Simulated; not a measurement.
# InNHo3, PBE: a self-consistent calculation at fixed positions

Program: an electronic-structure code (development build), plane waves with its own PAW datasets. The cell is strained, with displaced atoms. It was generated, and needn't be a real material.

## Input

Lengths are in Å, energies in eV and positions fractional. Keys for the starting density, mixing and convergence are left out.

```yaml
crystal:
  lattice:
    - [4.814615, 0.070809, -0.0785]
    - [0.070809, 4.700765, -0.160362]
    - [-0.0785, -0.160362, 4.873905]
  atoms:
    - { symbol: In, position: [0.999216, 0.009542, 0.004126] }
    - { symbol: "N", position: [0.512989, 0.500414, 0.502119] }
    - { symbol: Ho, position: [0.512473, 0.500425, 0.988754] }
    - { symbol: Ho, position: [0.992368, 0.506254, 0.465005] }
    - { symbol: Ho, position: [0.516529, 0.005029, 0.494386] }
kpoints:
  mp_grid: { grid: [4, 4, 4], shift: [0.5, 0.5, 0.5] }
magnetization:
  spin_polarized: false
scf:
  occupations: { method: fermi_dirac }
  lower_state_search: "off"
hamiltonian:
  pseudopotentials: { kind: paw }
  xc: pbe
basis:
  ecutwfc: 420
```

## Result

- Free energy: -39936.9501 eV per cell, -7987.3900 eV per atom (its zero depends on the PAW datasets)
- Energy extrapolated to zero smearing: -39935.9830 eV per cell
- Valence electrons: 81
- k-points at the start of the run: 32
- Spin: not polarised

Electrons near each atom are the smooth valence density's integral over a sphere (radii in Å: In 1.40, N 1.02, Ho 1.40). The spheres may overlap, only waves up to 11 Å⁻¹ are summed, and the values aren't ionic charges.

| Atom | Electrons |
|---|---|
| In 1 | 11.57 |
| N 2 | 4.85 |
| Ho 3 | 19.03 |
| Ho 4 | 19.05 |
| Ho 5 | 19.08 |

Long-wave Fourier components of the smooth valence density, as the integral over the cell of the density times exp(-iG·r), in electrons:

| h k l | d, Å | Re | Im |
|---|---|---|---|
| 0 0 1 | 4.864 | -11.0 | -3.38 |
| 1 0 0 | 4.811 | -11.2 | 4.40 |
| 0 1 0 | 4.691 | -11.2 | -0.43 |
| 0 1 -1 | 3.494 | -2.84 | -1.98 |
| 1 0 -1 | 3.475 | -2.19 | 2.68 |
| 1 1 0 | 3.407 | -2.37 | -0.13 |
| 1 0 1 | 3.369 | -1.97 | -5.30 |
| 1 -1 0 | 3.313 | -2.43 | -1.08 |
| 0 1 1 | 3.270 | -2.69 | 0.78 |
| 1 1 -1 | 2.887 | 42.9 | -6.99 |
| 1 -1 1 | 2.771 | 41.6 | 3.92 |
| 1 -1 -1 | 2.706 | 41.1 | -4.02 |
| 1 1 1 | 2.703 | 41.0 | 1.23 |
| 0 0 2 | 2.432 | 42.3 | 6.96 |

This state isn't known to be the ground state. Spin polarisation was switched off, and a magnetic state may lie much lower.
